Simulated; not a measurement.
# Hf2B2O3N, PBE: a self-consistent calculation at fixed positions

Program: an electronic-structure code (development build), plane waves with its own PAW datasets. The cell is a crystal's, with a point defect. It was generated, and needn't be a real material.

## Input

Lengths are in Å, energies in eV and positions fractional. Keys for the starting density, mixing and convergence are left out.

```yaml
crystal:
  lattice:
    - [0.058582, 4.486247, -0.147871]
    - [4.587606, 0.058582, -0.056773]
    - [2.367142, 2.387142, -3.505218]
  atoms:
    - { symbol: Hf, position: [0.497739, 0.50105, 0.005866] }
    - { symbol: Hf, position: [0.253346, 0.748173, 0.494953] }
    - { symbol: B, position: [0.983406, 0.981998, 0.0192] }
    - { symbol: B, position: [0.750646, 0.244632, 0.506335] }
    - { symbol: O, position: [0.370244, 0.276479, 0.752363] }
    - { symbol: O, position: [0.709475, 0.123497, 0.263851] }
    - { symbol: "N", position: [0.876293, 0.972021, 0.750119] }
    - { symbol: O, position: [0.04788, 0.635014, 0.245584] }
kpoints:
  mp_grid: { grid: [5, 5, 5], shift: [0.0, 0.5, 0.5] }
magnetization:
  spin_polarized: false
scf:
  occupations: { method: fermi_dirac, width: 0.0203 }
  lower_state_search: "off"
hamiltonian:
  pseudopotentials: { kind: paw }
  xc: pbe
total_charge: -1
basis:
  ecutwfc: 420
```

## Result

- Free energy: -33817.1286 eV per cell, -4227.1411 eV per atom (its zero depends on the PAW datasets)
- Energy extrapolated to zero smearing: -33817.1262 eV per cell
- Valence electrons: 82
- k-points at the start of the run: 63
- Spin: not polarised

Electrons near each atom are the smooth valence density's integral over a sphere (radii in Å: Hf 1.40, B 1.15, O 0.95, N 1.02). The spheres may overlap, only waves up to 11 Å⁻¹ are summed, and the values aren't ionic charges.

| Atom | Electrons |
|---|---|
| Hf 1 | 25.11 |
| Hf 2 | 25.11 |
| B 3 | 4.01 |
| B 4 | 3.98 |
| O 5 | 5.96 |
| O 6 | 5.95 |
| N 7 | 5.30 |
| O 8 | 6.00 |

Long-wave Fourier components of the smooth valence density, as its integral over the cell times exp(-iG·r), in electrons:

| h k l | d, Å | Re | Im |
|---|---|---|---|
| 1 0 1 | 3.858 | -14.5 | 14.5 |
| 0 1 1 | 3.844 | -13.6 | -14.4 |
| 0 1 0 | 3.759 | -15.2 | 14.8 |
| 1 0 0 | 3.630 | -15.6 | -15.7 |
| 0 0 1 | 3.397 | -0.21 | -2.29 |
| 1 1 1 | 3.244 | 1.16 | -2.02 |
| 1 -1 0 | 3.165 | -0.98 | 0.50 |
| 1 1 2 | 2.426 | 31.2 | -11.7 |
| 1 -1 1 | 2.351 | 31.1 | 10.7 |
| 0 2 1 | 2.293 | 20.5 | -0.14 |
| 1 -1 -1 | 2.281 | 29.1 | -11.3 |
| 1 1 0 | 2.273 | 29.0 | 11.3 |
| 2 0 1 | 2.239 | 19.5 | -0.13 |
| 1 0 2 | 2.077 | -13.7 | -13.2 |

This state isn't known to be the ground state.
